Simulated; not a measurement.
# Th2Pb2, PBE: a self-consistent calculation at fixed positions

Program: an electronic-structure code (development build), plane waves with its own PAW datasets. The cell matches entry 2310898 of the Crystallography Open Database, at 1.026 times its volume per atom.

## Input

Lengths are in Å, energies in eV and positions fractional. Keys for the starting density, mixing and convergence are left out.

```yaml
crystal:
  lattice:
    - [-2.29232185, 2.29232185, 5.69322971]
    - [2.29232185, -2.29232185, 5.69322971]
    - [2.29232185, 2.29232185, -5.69322971]
  atoms:
    - { symbol: Th, position: [0.0, 0.0, 0.0] }
    - { symbol: Th, position: [0.75, 0.25, 0.5] }
    - { symbol: Pb, position: [0.5, 0.5, 0.0] }
    - { symbol: Pb, position: [0.25, 0.75, 0.5] }
kpoints:
  mp_grid: { grid: [4, 4, 6], shift: [0.0, 0.0, 0.0] }
magnetization:
  spin_polarized: false
scf:
  occupations: { method: fermi_dirac }
  lower_state_search: "off"
hamiltonian:
  pseudopotentials: { kind: paw }
  xc: pbe
basis:
  ecutwfc: 420
```

## Result

- Free energy: -50281.0627 eV per cell, -12570.2657 eV per atom (its zero depends on the PAW datasets)
- Energy extrapolated to zero smearing: -50280.9899 eV per cell
- Valence electrons: 52
- k-points at the start of the run: 34
- Spin: not polarised

Electrons near each atom are the smooth valence density's integral over a sphere (radii in Å: Th 1.40, Pb 1.40). The spheres may overlap, only waves up to 11 Å⁻¹ are summed, and the values aren't ionic charges.

| Atom | Electrons |
|---|---|
| Th 1 | 8.55 |
| Th 2 | 8.55 |
| Pb 3 | 12.20 |
| Pb 4 | 12.20 |

Long-wave Fourier components of the smooth valence density, as its integral over the cell times exp(-iG·r), in electrons:

| h k l | d, Å | Re | Im |
|---|---|---|---|
| 0 1 0 | 4.253 | -3.49 | 3.49 |
| 0 1 -1 | 4.253 | -3.49 | -3.49 |
| 1 0 0 | 4.253 | -3.49 | -3.49 |
| 1 0 -1 | 4.253 | -3.49 | 3.49 |
| 1 2 -2 | 2.924 | -3.80 | 3.80 |
| 1 2 -1 | 2.924 | -3.80 | -3.80 |
| 2 1 -2 | 2.924 | -3.80 | -3.80 |
| 2 1 -1 | 2.924 | -3.80 | 3.80 |
| 2 2 -2 | 2.847 | 21.0 | 0.00 |
| 0 2 -1 | 2.817 | 20.4 | 0.00 |
| 1 1 0 | 2.817 | 20.4 | 0.00 |
| 1 1 -2 | 2.817 | 20.4 | 0.00 |
| 2 0 -1 | 2.817 | 20.4 | 0.00 |
| 1 -1 1 | 2.292 | 14.2 | 0.00 |

This state isn't known to be the ground state.
